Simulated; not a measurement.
# SrO6GeTe, r2SCAN: a self-consistent calculation at fixed positions

Program: an electronic-structure code (development build), plane waves with its own PAW datasets. The cell matches entry 1522217 of the Crystallography Open Database, at 0.985 times its volume per atom.

## Input

Lengths are in Å, energies in eV and positions fractional. Keys for the starting density, mixing and convergence are left out.

```yaml
crystal:
  lattice:
    - [2.520089, 4.364922, 0.0]
    - [-2.520089, 4.364922, 0.0]
    - [0.0, 0.0, 5.376756]
  atoms:
    - { symbol: Sr, position: [0.0, 0.0, 0.0] }
    - { symbol: O, position: [0.38, 0.625, 0.3111] }
    - { symbol: O, position: [0.995, 0.38, 0.3111] }
    - { symbol: O, position: [0.625, 0.995, 0.3111] }
    - { symbol: O, position: [0.995, 0.625, 0.6889] }
    - { symbol: O, position: [0.625, 0.38, 0.6889] }
    - { symbol: O, position: [0.38, 0.995, 0.6889] }
    - { symbol: Ge, position: [0.6667, 0.6666, 0.5] }
    - { symbol: Te, position: [0.3333, 0.3334, 0.5] }
kpoints:
  mp_grid: { grid: [4, 4, 4], shift: [0.0, 0.0, 0.0] }
magnetization:
  spin_polarized: false
scf:
  occupations: { method: fermi_dirac }
  lower_state_search: "off"
hamiltonian:
  pseudopotentials: { kind: paw }
  xc: r2scan
basis:
  ecutwfc: 500
```

## Result

- Free energy: -18266.2276 eV per cell, -2029.5808 eV per atom (its zero depends on the PAW datasets)
- Energy extrapolated to zero smearing: -18266.2276 eV per cell
- Valence electrons: 76
- k-points at the start of the run: 24
- Spin: not polarised

Electrons near each atom are the smooth valence density's integral over a sphere (radii in Å: Sr 1.40, O 0.95, Ge 1.40, Te 1.40). The spheres may overlap, only waves up to 11 Å⁻¹ are summed, and the values aren't ionic charges.

| Atom | Electrons |
|---|---|
| Sr 1 | 7.99 |
| O 2 | 5.87 |
| O 3 | 5.87 |
| O 4 | 5.87 |
| O 5 | 5.87 |
| O 6 | 5.87 |
| O 7 | 5.87 |
| Ge 8 | 14.89 |
| Te 9 | 15.64 |

Long-wave Fourier components of the smooth valence density, as its integral over the cell times exp(-iG·r), in electrons:

| h k l | d, Å | Re | Im |
|---|---|---|---|
| 0 0 1 | 5.377 | -29.8 | 0.00 |
| 0 1 0 | 4.365 | -9.46 | 0.16 |
| 1 1 0 | 4.365 | -9.45 | -0.16 |
| 1 0 0 | 4.365 | -9.45 | 0.16 |
| 0 1 1 | 3.389 | 16.9 | -0.25 |
| 0 1 -1 | 3.389 | 16.9 | -0.25 |
| 1 0 1 | 3.389 | 16.9 | -0.25 |
| 1 0 -1 | 3.389 | 16.9 | -0.25 |
| 1 1 1 | 3.389 | 16.9 | 0.25 |
| 1 1 -1 | 3.389 | 16.9 | 0.25 |
| 0 0 2 | 2.688 | 3.22 | 0.00 |
| 1 2 0 | 2.520 | 8.87 | 0.00 |
| 1 -1 0 | 2.520 | 8.87 | 0.00 |
| 2 1 0 | 2.520 | 8.87 | 0.00 |

This state isn't known to be the ground state.
